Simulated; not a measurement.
# Sb2Pd2I2, a composed functional: a self-consistent calculation at fixed positions

Program: an electronic-structure code (development build), plane waves with its own PAW datasets. The cell is a known structure type with other elements put in, at an estimated volume. It was generated, and needn't be a real material.

## Input

Lengths are in Å, energies in eV and positions fractional. Keys for the starting density, mixing and convergence are left out.

```yaml
crystal:
  lattice:
    - [7.12316472, 0.0, 0.0]
    - [0.38497084, 5.61299724, 3.69937884]
    - [-1.1086167, -0.95576503, 3.69937884]
  atoms:
    - { symbol: Sb, position: [0.75337, 0.51507, 0.61913] }
    - { symbol: Sb, position: [0.24663, 0.48493, 0.38087] }
    - { symbol: Pd, position: [0.09445, 0.25352, 0.92048] }
    - { symbol: Pd, position: [0.90555, 0.74648, 0.07952] }
    - { symbol: I, position: [0.63647, 0.20036, 0.21804] }
    - { symbol: I, position: [0.36353, 0.79964, 0.78196] }
kpoints:
  mp_grid: { grid: [3, 3, 5], shift: [0.5, 0.5, 0.0] }
magnetization:
  spin_polarized: false
scf:
  occupations: { method: fermi_dirac }
  lower_state_search: "off"
hamiltonian:
  pseudopotentials: { kind: paw }
  xc: { exchange: r2scan, correlation: pbe }
basis:
  ecutwfc: 500
```

## Result

- Free energy: -42022.2007 eV per cell, -7003.7001 eV per atom (its zero depends on the PAW datasets)
- Energy extrapolated to zero smearing: -42022.1789 eV per cell
- Valence electrons: 100
- k-points at the start of the run: 23
- Spin: not polarised

Electrons near each atom are the smooth valence density's integral over a sphere (radii in Å: Sb 1.40, Pd 1.40, I 1.40). The spheres may overlap, only waves up to 11 Å⁻¹ are summed, and the values aren't ionic charges.

| Atom | Electrons |
|---|---|
| Sb 1 | 12.95 |
| Sb 2 | 12.95 |
| Pd 3 | 17.16 |
| Pd 4 | 17.16 |
| I 5 | 15.08 |
| I 6 | 15.08 |

Long-wave Fourier components of the smooth valence density, as its integral over the cell times exp(-iG·r), in electrons:

| h k l | d, Å | Re | Im |
|---|---|---|---|
| 1 0 0 | 6.762 | 8.01 | 0.00 |
| 0 1 0 | 6.360 | -17.5 | 0.00 |
| 1 1 0 | 5.029 | -6.19 | 0.00 |
| 1 -1 0 | 4.317 | -6.67 | 0.00 |
| 1 0 -1 | 3.700 | 5.28 | 0.00 |
| 0 1 1 | 3.699 | 5.28 | 0.00 |
| 0 0 1 | 3.615 | 13.0 | 0.00 |
| 1 -1 -1 | 3.612 | 13.0 | 0.00 |
| 2 0 0 | 3.381 | -12.8 | 0.00 |
| 2 1 0 | 3.193 | -25.6 | 0.00 |
| 0 2 0 | 3.180 | -23.5 | 0.00 |
| 1 2 0 | 3.062 | 4.93 | 0.00 |
| 1 1 1 | 2.972 | 29.4 | 0.00 |
| 2 0 -1 | 2.970 | 29.4 | 0.00 |

This state isn't known to be the ground state.
